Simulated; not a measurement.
# Ir2Ga2Ba, PBEsol: a self-consistent calculation at fixed positions

Program: an electronic-structure code (development build), plane waves with its own PAW datasets. The cell is a known structure type with other elements put in, at an estimated volume. It was generated, and needn't be a real material.

## Input

Lengths are in Å, energies in eV and positions fractional. Keys for the starting density, mixing and convergence are left out.

```yaml
crystal:
  lattice:
    - [0.0, 4.35183902, 0.0]
    - [4.35183902, 0.0, 0.0]
    - [2.17591951, 2.17591951, -6.30767908]
  atoms:
    - { symbol: Ir, position: [0.75, 0.25, 0.5], spin: 1, spin_axis: [0.87933, -0.47523, 0.03074] }
    - { symbol: Ir, position: [0.25, 0.75, 0.5], spin: 1, spin_axis: [-0.12348, 0.8351, 0.53605] }
    - { symbol: Ga, position: [0.375, 0.375, 0.25] }
    - { symbol: Ga, position: [0.625, 0.625, 0.75] }
    - { symbol: Ba, position: [0.0, 0.0, 0.0] }
kpoints:
  mp_grid: { grid: [5, 5, 3], shift: [0.5, 0.5, 0.0] }
magnetization:
  noncollinear: true
  spin_orbit: false
scf:
  occupations: { method: fermi_dirac, width: 0.0319 }
hamiltonian:
  pseudopotentials: { kind: paw }
  xc: pbesol
basis:
  ecutwfc: 420
```

## Result

- Free energy: -36947.7116 eV per cell, -7389.5423 eV per atom (its zero depends on the PAW datasets)
- Energy extrapolated to zero smearing: -36947.7024 eV per cell
- Valence electrons: 70
- k-points at the start of the run: 24
- Spin: spinor wavefunctions, with every site's spin moment under 0.01 μB

Electrons near each atom are the smooth valence density's integral over a sphere (radii in Å: Ir 1.40, Ga 1.40, Ba 1.40). The spheres may overlap, only waves up to 11 Å⁻¹ are summed, and the values aren't ionic charges.

| Atom | Electrons |
|---|---|
| Ir 1 | 15.63 |
| Ir 2 | 15.63 |
| Ga 3 | 12.07 |
| Ga 4 | 12.07 |
| Ba 5 | 7.36 |

Long-wave Fourier components of the smooth valence density, as its integral over the cell times exp(-iG·r), in electrons:

| h k l | d, Å | Re | Im |
|---|---|---|---|
| 0 0 1 | 6.308 | -22.5 | 0.00 |
| 0 1 0 | 4.114 | -9.46 | 0.00 |
| 0 1 1 | 4.114 | -9.46 | 0.00 |
| 1 0 0 | 4.114 | -9.46 | 0.00 |
| 1 0 1 | 4.114 | -9.46 | 0.00 |
| 0 0 2 | 3.154 | 5.73 | 0.00 |
| 1 1 1 | 3.077 | 1.66 | 0.00 |
| 1 -1 0 | 3.077 | 1.67 | 0.00 |
| 0 1 2 | 3.024 | 16.2 | 0.00 |
| 0 1 -1 | 3.024 | 16.2 | 0.00 |
| 1 0 2 | 3.024 | 16.2 | 0.00 |
| 1 0 -1 | 3.024 | 16.2 | 0.00 |
| 1 1 0 | 2.766 | 21.1 | 0.00 |
| 1 1 2 | 2.766 | 21.1 | 0.00 |

This state isn't known to be the ground state.
